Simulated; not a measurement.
# Ru2Si6Ce, PBE: a self-consistent calculation at fixed positions

Program: an electronic-structure code (development build), plane waves with its own PAW datasets. The cell is a known structure type with other elements put in, then strained and with its atoms displaced. It was generated, and needn't be a real material.

## Input

Lengths are in Å, energies in eV and positions fractional. Keys for the starting density, mixing and convergence are left out.

```yaml
crystal:
  lattice:
    - [-0.009489, 0.009842, 3.677625]
    - [3.859975, -4.897523, 1.815584]
    - [3.794799, 4.838638, -1.83565]
  atoms:
    - { symbol: Ru, position: [0.083498, 0.852829, 0.173882] }
    - { symbol: Ru, position: [0.873813, 0.139805, 0.803752] }
    - { symbol: Si, position: [0.352943, 0.850431, 0.541416] }
    - { symbol: Si, position: [0.700787, 0.114974, 0.478475] }
    - { symbol: Si, position: [0.661962, 0.539531, 0.872361] }
    - { symbol: Si, position: [0.338807, 0.508728, 0.117324] }
    - { symbol: Si, position: [0.515313, 0.883048, 0.883091] }
    - { symbol: Si, position: [0.512037, 0.114495, 0.15298] }
    - { symbol: Ce, position: [0.954107, 0.496094, 0.469944] }
kpoints:
  mp_grid: { grid: [5, 3, 3], shift: [0.0, 0.0, 0.5] }
magnetization:
  spin_polarized: false
scf:
  occupations: { method: fermi_dirac }
  lower_state_search: "off"
hamiltonian:
  pseudopotentials: { kind: paw }
  xc: pbe
basis:
  ecutwfc: 420
```

## Result

- Free energy: -22142.5405 eV per cell, -2460.2823 eV per atom (its zero depends on the PAW datasets)
- Energy extrapolated to zero smearing: -22142.4098 eV per cell
- Valence electrons: 68
- k-points at the start of the run: 23
- Spin: not polarised

Electrons near each atom are the smooth valence density's integral over a sphere (radii in Å: Ru 1.40, Si 1.40, Ce 1.40). The spheres may overlap, only waves up to 11 Å⁻¹ are summed, and the values aren't ionic charges.

| Atom | Electrons |
|---|---|
| Ru 1 | 15.77 |
| Ru 2 | 15.60 |
| Si 3 | 4.05 |
| Si 4 | 4.72 |
| Si 5 | 3.84 |
| Si 6 | 4.02 |
| Si 7 | 4.65 |
| Si 8 | 4.45 |
| Ce 9 | 9.57 |

Long-wave Fourier components of the smooth valence density, as its integral over the cell times exp(-iG·r), in electrons:

| h k l | d, Å | Re | Im |
|---|---|---|---|
| 0 1 0 | 6.065 | 10.7 | 1.54 |
| 0 0 1 | 5.975 | 4.30 | -0.90 |
| 0 1 -1 | 4.872 | -5.22 | 0.01 |
| 0 1 1 | 3.827 | 22.9 | 3.77 |
| 1 0 0 | 3.447 | 16.2 | 4.54 |
| 1 1 -1 | 3.435 | 3.37 | 1.09 |
| 1 0 -1 | 3.321 | 12.6 | 0.45 |
| 1 1 0 | 3.308 | 15.3 | 1.46 |
| 0 2 0 | 3.032 | 2.31 | -0.79 |
| 0 2 -1 | 3.007 | -20.1 | 1.24 |
| 0 0 2 | 2.987 | -7.33 | -0.41 |
| 0 1 -2 | 2.974 | -21.4 | 4.38 |
| 1 -1 0 | 2.759 | -5.40 | -0.21 |
| 1 2 -1 | 2.739 | -18.2 | -2.45 |

This state isn't known to be the ground state.
